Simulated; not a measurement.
# O6TaYBa2, BLYP with spin-orbit coupling: a self-consistent calculation at fixed positions

Program: an electronic-structure code (development build), plane waves with its own PAW datasets. The cell is strained, with displaced atoms. It was generated, and needn't be a real material.

## Input

Lengths are in Å, energies in eV and positions fractional. Keys for the starting density, mixing and convergence are left out.

```yaml
crystal:
  lattice:
    - [0.019488, 5.986811, -0.003489]
    - [5.980739, 0.019488, -0.009713]
    - [3.007002, 3.005624, -4.255895]
  atoms:
    - { symbol: O, position: [0.25361, 0.230407, 0.042214] }
    - { symbol: O, position: [0.243815, 0.723749, 0.003045] }
    - { symbol: O, position: [0.731088, 0.774686, 0.996184] }
    - { symbol: O, position: [0.761874, 0.290134, 0.991549] }
    - { symbol: Ta, position: [0.479419, 0.466149, 0.025081] }
    - { symbol: O, position: [0.281105, 0.245185, 0.474883] }
    - { symbol: O, position: [0.740726, 0.743373, 0.542322] }
    - { symbol: "Y", position: [0.992645, 0.972402, 0.034561] }
    - { symbol: Ba, position: [0.764776, 0.239917, 0.495455] }
    - { symbol: Ba, position: [0.247888, 0.760564, 0.495524] }
kpoints:
  mp_grid: { grid: [4, 4, 4], shift: [0.0, 0.0, 0.5] }
magnetization:
  noncollinear: true
  spin_orbit: true
scf:
  occupations: { method: fermi_dirac }
hamiltonian:
  pseudopotentials: { kind: paw_fr }
  xc: blyp
basis:
  ecutwfc: 420
```

## Result

- Free energy: -29220.7989 eV per cell, -2922.0799 eV per atom (its zero depends on the PAW datasets)
- Energy extrapolated to zero smearing: -29220.7989 eV per cell
- Valence electrons: 80
- k-points at the start of the run: 32
- Spin: spinor wavefunctions, with every site's spin moment under 0.01 μB

Electrons near each atom are the smooth valence density's integral over a sphere (radii in Å: O 0.95, Ta 1.40, Y 1.40, Ba 1.40). The spheres may overlap, only waves up to 11 Å⁻¹ are summed, and the values aren't ionic charges.

| Atom | Electrons |
|---|---|
| O 1 | 5.81 |
| O 2 | 5.74 |
| O 3 | 5.69 |
| O 4 | 5.74 |
| Ta 5 | 11.85 |
| O 6 | 5.76 |
| O 7 | 5.74 |
| Y 8 | 9.27 |
| Ba 9 | 7.37 |
| Ba 10 | 7.38 |

Long-wave Fourier components of the smooth valence density, as the integral over the cell of the density times exp(-iG·r), in electrons:

| h k l | d, Å | Re | Im |
|---|---|---|---|
| 0 1 1 | 4.898 | -6.64 | -0.71 |
| 1 0 1 | 4.897 | -5.44 | -0.71 |
| 1 0 0 | 4.892 | -2.39 | -0.72 |
| 0 1 0 | 4.883 | -1.47 | -0.42 |
| 0 0 1 | 4.249 | 15.3 | -3.78 |
| 1 1 1 | 4.245 | 15.0 | 1.33 |
| 1 -1 0 | 4.217 | 15.2 | -1.91 |
| 1 1 2 | 3.008 | 10.1 | 2.01 |
| 1 1 0 | 2.998 | 8.69 | 2.52 |
| 1 -1 -1 | 2.996 | 9.72 | 2.56 |
| 2 0 1 | 2.993 | 9.50 | -1.72 |
| 1 -1 1 | 2.991 | 8.59 | -2.83 |
| 0 2 1 | 2.990 | 9.75 | 4.73 |
| 0 1 2 | 2.563 | 0.32 | -0.47 |

This state isn't known to be the ground state.
